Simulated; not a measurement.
# Ho2Ni4, PBE: a self-consistent calculation at fixed positions

Program: an electronic-structure code (development build), plane waves with its own PAW datasets. The cell matches entry 1522472 of the Crystallography Open Database, at 0.990 times its volume per atom.

## Input

Lengths are in Å, energies in eV and positions fractional. Keys for the starting density, mixing and convergence are left out.

```yaml
crystal:
  lattice:
    - [0.0, 3.56158873, 3.56158873]
    - [3.56158873, 0.0, 3.56158873]
    - [3.56158873, 3.56158873, 0.0]
  atoms:
    - { symbol: Ho, position: [0.0, 0.0, 0.0], spin: 4.0 }
    - { symbol: Ho, position: [0.25, 0.25, 0.25], spin: 4.0 }
    - { symbol: Ni, position: [0.625, 0.625, 0.625], spin: 2.0 }
    - { symbol: Ni, position: [0.125, 0.625, 0.625], spin: 2.0 }
    - { symbol: Ni, position: [0.625, 0.625, 0.125], spin: 2.0 }
    - { symbol: Ni, position: [0.625, 0.125, 0.625], spin: 2.0 }
kpoints:
  mp_grid: { grid: [5, 5, 5], shift: [0.0, 0.0, 0.0] }
magnetization:
  spin_polarized: true
scf:
  occupations: { method: fermi_dirac }
hamiltonian:
  pseudopotentials: { kind: paw }
  xc: pbe
basis:
  ecutwfc: 420
```

## Result

- Free energy: -45999.9306 eV per cell, -7666.6551 eV per atom (its zero depends on the PAW datasets)
- Energy extrapolated to zero smearing: -45999.7973 eV per cell
- Valence electrons: 114
- k-points at the start of the run: 63 (the crystal's symmetry wasn't imposed)
- Spin: collinear
- Total spin moment of the cell: about 7.5 μB

Electrons near each atom are the smooth valence density's integral over a sphere (radii in Å: Ho 1.40, Ni 1.38). The spheres may overlap, only waves up to 11 Å⁻¹ are summed, and the values aren't ionic charges. The spin moments are the program's own, from other spheres that don't overlap.

| Atom | Electrons | Spin moment, μB |
|---|---|---|
| Ho 1 | 19.06 | 3.64 |
| Ho 2 | 19.06 | 3.64 |
| Ni 3 | 17.83 | 0.05 |
| Ni 4 | 17.83 | 0.05 |
| Ni 5 | 17.83 | 0.06 |
| Ni 6 | 17.83 | 0.05 |

Long-wave Fourier components of the smooth valence density, as its integral over the cell times exp(-iG·r), in electrons:

| h k l | d, Å | Re | Im |
|---|---|---|---|
| 0 0 1 | 4.113 | -5.63 | 5.63 |
| 0 1 0 | 4.113 | -5.63 | 5.63 |
| 1 0 0 | 4.113 | -5.63 | 5.63 |
| 1 1 1 | 4.113 | -5.63 | -5.63 |
| 0 1 -1 | 2.518 | 23.5 | 0.00 |
| 1 0 -1 | 2.518 | 23.5 | 0.00 |
| 1 1 2 | 2.518 | 23.5 | 0.00 |
| 1 2 1 | 2.518 | 23.5 | 0.00 |
| 1 -1 0 | 2.518 | 23.5 | 0.00 |
| 2 1 1 | 2.518 | 23.5 | 0.00 |
| 0 1 2 | 2.148 | 25.8 | 25.8 |
| 0 2 1 | 2.148 | 25.8 | 25.8 |
| 1 0 2 | 2.148 | 25.8 | 25.8 |
| 1 1 -1 | 2.148 | 25.8 | -25.8 |

This state isn't known to be the ground state. An open f shell has many self-consistent states, and a run often ends in a higher one.
